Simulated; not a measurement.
# ScH2, PBE: a self-consistent calculation at fixed positions

Program: an electronic-structure code (development build), plane waves with its own PAW datasets. The cell matches entry 9009038 of the Crystallography Open Database, at 1.013 times its volume per atom.

## Input

Lengths are in Å, energies in eV and positions fractional. Keys for the starting density, mixing and convergence are left out.

```yaml
crystal:
  lattice:
    - [0.0, 2.401631, 2.401631]
    - [2.401631, 0.0, 2.401631]
    - [2.401631, 2.401631, 0.0]
  atoms:
    - { symbol: Sc, position: [0.0, 0.0, 0.0] }
    - { symbol: H, position: [0.25, 0.25, 0.25] }
    - { symbol: H, position: [0.75, 0.75, 0.75] }
kpoints:
  mp_grid: { grid: [6, 6, 6], shift: [0.0, 0.0, 0.0] }
magnetization:
  spin_polarized: false
scf:
  occupations: { method: fermi_dirac }
  lower_state_search: "off"
hamiltonian:
  pseudopotentials: { kind: paw }
  xc: pbe
basis:
  ecutwfc: 420
```

## Result

- Free energy: -2169.5827 eV per cell, -723.1942 eV per atom (its zero depends on the PAW datasets)
- Energy extrapolated to zero smearing: -2169.5704 eV per cell
- Valence electrons: 13
- k-points at the start of the run: 16
- Spin: not polarised

Electrons near each atom are the smooth valence density's integral over a sphere (radii in Å: Sc 1.40, H 0.66). The spheres may overlap, only waves up to 11 Å⁻¹ are summed, and the values aren't ionic charges.

| Atom | Electrons |
|---|---|
| Sc 1 | 9.64 |
| H 2 | 0.70 |
| H 3 | 0.70 |

Long-wave Fourier components of the smooth valence density, as its integral over the cell times exp(-iG·r), in electrons:

| h k l | d, Å | Re | Im |
|---|---|---|---|
| 0 0 1 | 2.773 | 5.86 | 0.00 |
| 0 1 0 | 2.773 | 5.86 | 0.00 |
| 1 0 0 | 2.773 | 5.86 | 0.00 |
| 1 1 1 | 2.773 | 5.86 | 0.00 |
| 0 1 1 | 2.402 | 3.92 | 0.00 |
| 1 0 1 | 2.402 | 3.92 | 0.00 |
| 1 1 0 | 2.402 | 3.92 | 0.00 |
| 0 1 -1 | 1.698 | 3.87 | 0.00 |
| 1 0 -1 | 1.698 | 3.87 | 0.00 |
| 1 1 2 | 1.698 | 3.87 | 0.00 |
| 1 2 1 | 1.698 | 3.87 | 0.00 |
| 1 -1 0 | 1.698 | 3.87 | 0.00 |
| 2 1 1 | 1.698 | 3.87 | 0.00 |
| 0 1 2 | 1.448 | 2.19 | 0.00 |

This state isn't known to be the ground state.
